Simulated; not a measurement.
# As2Mg2Na2, a composed functional: a self-consistent calculation at fixed positions

Program: an electronic-structure code (development build), plane waves with its own PAW datasets. The cell matches entry 8103917 of the Crystallography Open Database, at 1.002 times its volume per atom.

## Input

Lengths are in Å, energies in eV and positions fractional. Keys for the starting density, mixing and convergence are left out.

```yaml
crystal:
  lattice:
    - [4.420209, 0.0, 0.0]
    - [0.0, 4.420209, 0.0]
    - [0.0, 0.0, 7.135179]
  atoms:
    - { symbol: As, position: [0.25, 0.25, 0.21441] }
    - { symbol: As, position: [0.75, 0.75, 0.78559] }
    - { symbol: Mg, position: [0.75, 0.25, 0.0] }
    - { symbol: Mg, position: [0.25, 0.75, 0.0] }
    - { symbol: Na, position: [0.25, 0.25, 0.63048] }
    - { symbol: Na, position: [0.75, 0.75, 0.36952] }
kpoints:
  mp_grid: { grid: [4, 4, 3], shift: [0.5, 0.5, 0.0] }
magnetization:
  spin_polarized: false
scf:
  occupations: { method: fermi_dirac }
  lower_state_search: "off"
hamiltonian:
  pseudopotentials: { kind: paw }
  xc: { exchange: slater, correlation: lyp }
basis:
  ecutwfc: 420
```

## Result

- Free energy: -16169.3779 eV per cell, -2694.8963 eV per atom (its zero depends on the PAW datasets)
- Energy extrapolated to zero smearing: -16169.3779 eV per cell
- Valence electrons: 68
- k-points at the start of the run: 6
- Spin: not polarised

Electrons near each atom are the smooth valence density's integral over a sphere (radii in Å: As 1.40, Mg 1.40, Na 1.40). The spheres may overlap, only waves up to 11 Å⁻¹ are summed, and the values aren't ionic charges.

| Atom | Electrons |
|---|---|
| As 1 | 14.10 |
| As 2 | 14.10 |
| Mg 3 | 9.07 |
| Mg 4 | 9.07 |
| Na 5 | 8.23 |
| Na 6 | 8.23 |

Long-wave Fourier components of the smooth valence density, as its integral over the cell times exp(-iG·r), in electrons:

| h k l | d, Å | Re | Im |
|---|---|---|---|
| 0 0 1 | 7.135 | 13.2 | 0.00 |
| 0 1 1 | 3.758 | -12.0 | 0.00 |
| 0 1 -1 | 3.758 | 12.0 | 0.00 |
| 1 0 1 | 3.758 | -12.0 | 0.00 |
| 1 0 -1 | 3.758 | 12.0 | 0.00 |
| 0 0 2 | 3.568 | -6.01 | 0.00 |
| 1 1 0 | 3.126 | -19.8 | 0.00 |
| 1 -1 0 | 3.126 | 19.8 | 0.00 |
| 1 1 1 | 2.863 | 18.4 | 0.00 |
| 1 1 -1 | 2.863 | 18.4 | 0.00 |
| 1 -1 1 | 2.863 | -18.4 | 0.00 |
| 1 -1 -1 | 2.863 | -18.4 | 0.00 |
| 0 1 2 | 2.776 | -21.1 | 0.00 |
| 0 1 -2 | 2.776 | 21.1 | 0.00 |

This state isn't known to be the ground state.
